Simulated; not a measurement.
# O2Na5SNi, r2SCAN: a self-consistent calculation at fixed positions

Program: an electronic-structure code (development build), plane waves with its own PAW datasets. The cell matches entry 1534550 of the Crystallography Open Database, at 1.010 times its volume per atom.

## Input

Lengths are in Å, energies in eV and positions fractional. Keys for the starting density, mixing and convergence are left out.

```yaml
crystal:
  lattice:
    - [4.597339, 0.0, 0.0]
    - [0.0, 4.597339, 0.0]
    - [0.0, 0.0, 8.168844]
  atoms:
    - { symbol: O, position: [0.0, 0.0, 0.2191] }
    - { symbol: O, position: [0.0, 0.0, 0.7809] }
    - { symbol: Na, position: [0.0, 0.5, 0.2575] }
    - { symbol: Na, position: [0.5, 0.0, 0.2575] }
    - { symbol: Na, position: [0.0, 0.5, 0.7425] }
    - { symbol: Na, position: [0.5, 0.0, 0.7425] }
    - { symbol: S, position: [0.5, 0.5, 0.5] }
    - { symbol: Na, position: [0.0, 0.0, 0.5] }
    - { symbol: Ni, position: [0.0, 0.0, 0.0] }
kpoints:
  mp_grid: { grid: [4, 4, 3], shift: [0.5, 0.5, 0.5] }
magnetization:
  spin_polarized: false
scf:
  occupations: { method: fermi_dirac, width: 0.0121 }
  lower_state_search: "off"
hamiltonian:
  pseudopotentials: { kind: paw }
  xc: r2scan
basis:
  ecutwfc: 500
```

## Result

- Free energy: -15336.6538 eV per cell, -1704.0726 eV per atom (its zero depends on the PAW datasets)
- Energy extrapolated to zero smearing: -15336.6441 eV per cell
- Valence electrons: 81
- k-points at the start of the run: 6
- Spin: not polarised

Electrons near each atom are the smooth valence density's integral over a sphere (radii in Å: O 0.95, Na 1.40, S 1.32, Ni 1.38). The spheres may overlap, only waves up to 11 Å⁻¹ are summed, and the values aren't ionic charges.

| Atom | Electrons |
|---|---|
| O 1 | 5.69 |
| O 2 | 5.69 |
| Na 3 | 8.35 |
| Na 4 | 8.35 |
| Na 5 | 8.35 |
| Na 6 | 8.35 |
| S 7 | 5.26 |
| Na 8 | 8.35 |
| Ni 9 | 18.15 |

Long-wave Fourier components of the smooth valence density, as its integral over the cell times exp(-iG·r), in electrons:

| h k l | d, Å | Re | Im |
|---|---|---|---|
| 0 0 1 | 8.169 | 3.89 | 0.00 |
| 0 1 0 | 4.597 | 30.0 | 0.00 |
| 1 0 0 | 4.597 | 30.0 | 0.00 |
| 0 0 2 | 4.084 | -12.6 | 0.00 |
| 0 1 1 | 4.006 | 13.9 | 0.00 |
| 0 1 -1 | 4.006 | 13.9 | 0.00 |
| 1 0 1 | 4.006 | 13.9 | 0.00 |
| 1 0 -1 | 4.006 | 13.9 | 0.00 |
| 1 1 0 | 3.251 | 6.04 | 0.00 |
| 1 -1 0 | 3.251 | 6.04 | 0.00 |
| 0 1 2 | 3.053 | 8.99 | 0.00 |
| 0 1 -2 | 3.053 | 8.99 | 0.00 |
| 1 0 2 | 3.053 | 8.99 | 0.00 |
| 1 0 -2 | 3.053 | 8.99 | 0.00 |

This state isn't known to be the ground state.
